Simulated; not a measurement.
# Ni3Sn, a composed functional: a self-consistent calculation at fixed positions

Program: an electronic-structure code (development build), plane waves with its own PAW datasets. The cell matches entry 1522848 of the Crystallography Open Database, at 1.035 times its volume per atom.

## Input

Lengths are in Å, energies in eV and positions fractional. Keys for the starting density, mixing and convergence are left out.

```yaml
crystal:
  lattice:
    - [0.0, 3.024917, 3.024917]
    - [3.024917, 0.0, 3.024917]
    - [3.024917, 3.024917, 0.0]
  atoms:
    - { symbol: Ni, position: [0.5, 0.5, 0.5] }
    - { symbol: Sn, position: [0.0, 0.0, 0.0] }
    - { symbol: Ni, position: [0.25, 0.25, 0.25] }
    - { symbol: Ni, position: [0.75, 0.75, 0.75] }
kpoints:
  mp_grid: { grid: [5, 5, 5], shift: [0.0, 0.0, 0.0] }
magnetization:
  spin_polarized: false
scf:
  occupations: { method: tetrahedron }
  lower_state_search: "off"
hamiltonian:
  pseudopotentials: { kind: paw }
  xc: { exchange: { slater: 0.14, pbe: 0.86 }, correlation: pbe }
basis:
  ecutwfc: 420
```

## Result

- Free energy: -23475.0057 eV per cell, -5868.7514 eV per atom (its zero depends on the PAW datasets)
- Valence electrons: 68
- k-points at the start of the run: 10
- Spin: not polarised

Electrons near each atom are the smooth valence density's integral over a sphere (radii in Å: Ni 1.38, Sn 1.40). The spheres may overlap, only waves up to 11 Å⁻¹ are summed, and the values aren't ionic charges.

| Atom | Electrons |
|---|---|
| Ni 1 | 17.60 |
| Sn 2 | 12.50 |
| Ni 3 | 17.70 |
| Ni 4 | 17.70 |

Long-wave Fourier components of the smooth valence density, as its integral over the cell times exp(-iG·r), in electrons:

| h k l | d, Å | Re | Im |
|---|---|---|---|
| 0 0 1 | 3.493 | -5.38 | 0.00 |
| 0 1 0 | 3.493 | -5.38 | 0.00 |
| 1 0 0 | 3.493 | -5.38 | 0.00 |
| 1 1 1 | 3.493 | -5.38 | 0.00 |
| 0 1 1 | 3.025 | -5.50 | 0.00 |
| 1 0 1 | 3.025 | -5.50 | 0.00 |
| 1 1 0 | 3.025 | -5.50 | 0.00 |
| 0 1 -1 | 2.139 | 38.8 | 0.00 |
| 1 0 -1 | 2.139 | 38.8 | 0.00 |
| 1 1 2 | 2.139 | 38.8 | 0.00 |
| 1 -1 0 | 2.139 | 38.8 | 0.00 |
| 1 2 1 | 2.139 | 38.8 | 0.00 |
| 2 1 1 | 2.139 | 38.8 | 0.00 |
| 0 1 2 | 1.824 | -5.10 | 0.00 |

This state isn't known to be the ground state.
